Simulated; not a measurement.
# PbBa2Sb2, PBE: a self-consistent calculation at fixed positions

Program: an electronic-structure code (development build), plane waves with its own PAW datasets. The cell is a known structure type with other elements put in, then strained and with its atoms displaced. It was generated, and needn't be a real material.

## Input

Lengths are in Å, energies in eV and positions fractional. Keys for the starting density, mixing and convergence are left out.

```yaml
crystal:
  lattice:
    - [-2.346176, 3.857391, 5.180302]
    - [4.65896, -0.078641, 0.04487]
    - [2.22029, 3.743443, -5.152885]
  atoms:
    - { symbol: Pb, position: [0.005226, 0.994426, 0.012891] }
    - { symbol: Ba, position: [0.726207, 0.234338, 0.274304] }
    - { symbol: Ba, position: [0.26854, 0.764467, 0.70908] }
    - { symbol: Sb, position: [0.677466, 0.487571, 0.70264] }
    - { symbol: Sb, position: [0.291892, 0.47471, 0.291225] }
kpoints:
  mp_grid: { grid: [3, 4, 3], shift: [0.0, 0.0, 0.0] }
magnetization:
  spin_polarized: false
scf:
  occupations: { method: fermi_dirac }
  lower_state_search: "off"
hamiltonian:
  pseudopotentials: { kind: paw }
  xc: pbe
basis:
  ecutwfc: 420
```

## Result

- Free energy: -36778.3060 eV per cell, -7355.6612 eV per atom (its zero depends on the PAW datasets)
- Energy extrapolated to zero smearing: -36778.2591 eV per cell
- Valence electrons: 64
- k-points at the start of the run: 19
- Spin: not polarised

Electrons near each atom are the smooth valence density's integral over a sphere (radii in Å: Pb 1.40, Ba 1.40, Sb 1.40). The spheres may overlap, only waves up to 11 Å⁻¹ are summed, and the values aren't ionic charges.

| Atom | Electrons |
|---|---|
| Pb 1 | 12.02 |
| Ba 2 | 7.37 |
| Ba 3 | 7.37 |
| Sb 4 | 13.10 |
| Sb 5 | 13.12 |

Long-wave Fourier components of the smooth valence density, as its integral over the cell times exp(-iG·r), in electrons:

| h k l | d, Å | Re | Im |
|---|---|---|---|
| 1 0 0 | 6.152 | 0.72 | -1.28 |
| 0 0 1 | 6.108 | 1.63 | -1.22 |
| 1 0 -1 | 5.188 | 23.1 | 2.88 |
| 0 1 0 | 4.278 | -11.4 | -2.32 |
| 1 -1 -1 | 4.219 | -9.69 | 0.94 |
| 1 -1 0 | 4.031 | 7.76 | -0.98 |
| 0 1 1 | 3.912 | 4.50 | -0.29 |
| 1 0 1 | 3.799 | 1.98 | -2.37 |
| 0 1 -1 | 3.202 | 21.0 | 1.13 |
| 2 -1 -1 | 3.164 | 23.3 | 0.17 |
| 2 0 -1 | 3.157 | 3.43 | -1.28 |
| 1 1 0 | 3.153 | 20.8 | 1.43 |
| 1 0 -2 | 3.139 | 7.84 | 0.44 |
| 1 -1 -2 | 3.095 | 16.9 | -0.07 |

This state isn't known to be the ground state.
